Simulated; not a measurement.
# ErInRh4, r2SCAN: a self-consistent calculation at fixed positions

Program: an electronic-structure code (development build), plane waves with its own PAW datasets. The cell is a known structure type with other elements put in, at an estimated volume. It was generated, and needn't be a real material.

## Input

Lengths are in Å, energies in eV and positions fractional. Keys for the starting density, mixing and convergence are left out.

```yaml
crystal:
  lattice:
    - [0.0, 3.592056, 3.592056]
    - [3.592056, 0.0, 3.592056]
    - [3.592056, 3.592056, 0.0]
  atoms:
    - { symbol: Er, position: [0.75, 0.75, 0.75] }
    - { symbol: In, position: [0.0, 0.0, 0.0] }
    - { symbol: Rh, position: [0.37437, 0.37437, 0.37437] }
    - { symbol: Rh, position: [0.87689, 0.37437, 0.37437] }
    - { symbol: Rh, position: [0.37437, 0.37437, 0.87689] }
    - { symbol: Rh, position: [0.37437, 0.87689, 0.37437] }
kpoints:
  mp_grid: { grid: [4, 4, 4], shift: [0.0, 0.0, 0.0] }
magnetization:
  spin_polarized: false
scf:
  occupations: { method: fermi_dirac }
  lower_state_search: standard
hamiltonian:
  pseudopotentials: { kind: paw }
  xc: r2scan
basis:
  ecutwfc: 500
```

## Result

- Free energy: -43371.7992 eV per cell, -7228.6332 eV per atom (its zero depends on the PAW datasets)
- Energy extrapolated to zero smearing: -43371.5416 eV per cell
- Valence electrons: 103
- k-points at the start of the run: 36 (the crystal's symmetry wasn't imposed)
- Spin: not polarised

Electrons near each atom are the smooth valence density's integral over a sphere (radii in Å: Er 1.40, In 1.40, Rh 1.40). The spheres may overlap, only waves up to 11 Å⁻¹ are summed, and the values aren't ionic charges.

| Atom | Electrons |
|---|---|
| Er 1 | 20.19 |
| In 2 | 11.58 |
| Rh 3 | 16.67 |
| Rh 4 | 16.67 |
| Rh 5 | 16.67 |
| Rh 6 | 16.67 |

Long-wave Fourier components of the smooth valence density, as its integral over the cell times exp(-iG·r), in electrons:

| h k l | d, Å | Re | Im |
|---|---|---|---|
| 0 0 1 | 4.148 | -8.97 | -1.62 |
| 0 1 0 | 4.148 | -8.97 | -1.62 |
| 1 0 0 | 4.148 | -8.97 | -1.62 |
| 1 1 1 | 4.148 | -8.97 | 1.62 |
| 0 1 1 | 3.592 | -7.84 | 0.00 |
| 1 0 1 | 3.592 | -7.84 | 0.00 |
| 1 1 0 | 3.592 | -7.84 | 0.00 |
| 0 1 -1 | 2.540 | 19.1 | 0.00 |
| 1 0 -1 | 2.540 | 19.1 | 0.00 |
| 1 1 2 | 2.540 | 19.1 | 0.00 |
| 1 2 1 | 2.540 | 19.1 | 0.00 |
| 1 -1 0 | 2.540 | 19.1 | 0.00 |
| 2 1 1 | 2.540 | 19.1 | 0.00 |
| 0 1 2 | 2.166 | 16.0 | -21.7 |

This state isn't known to be the ground state.
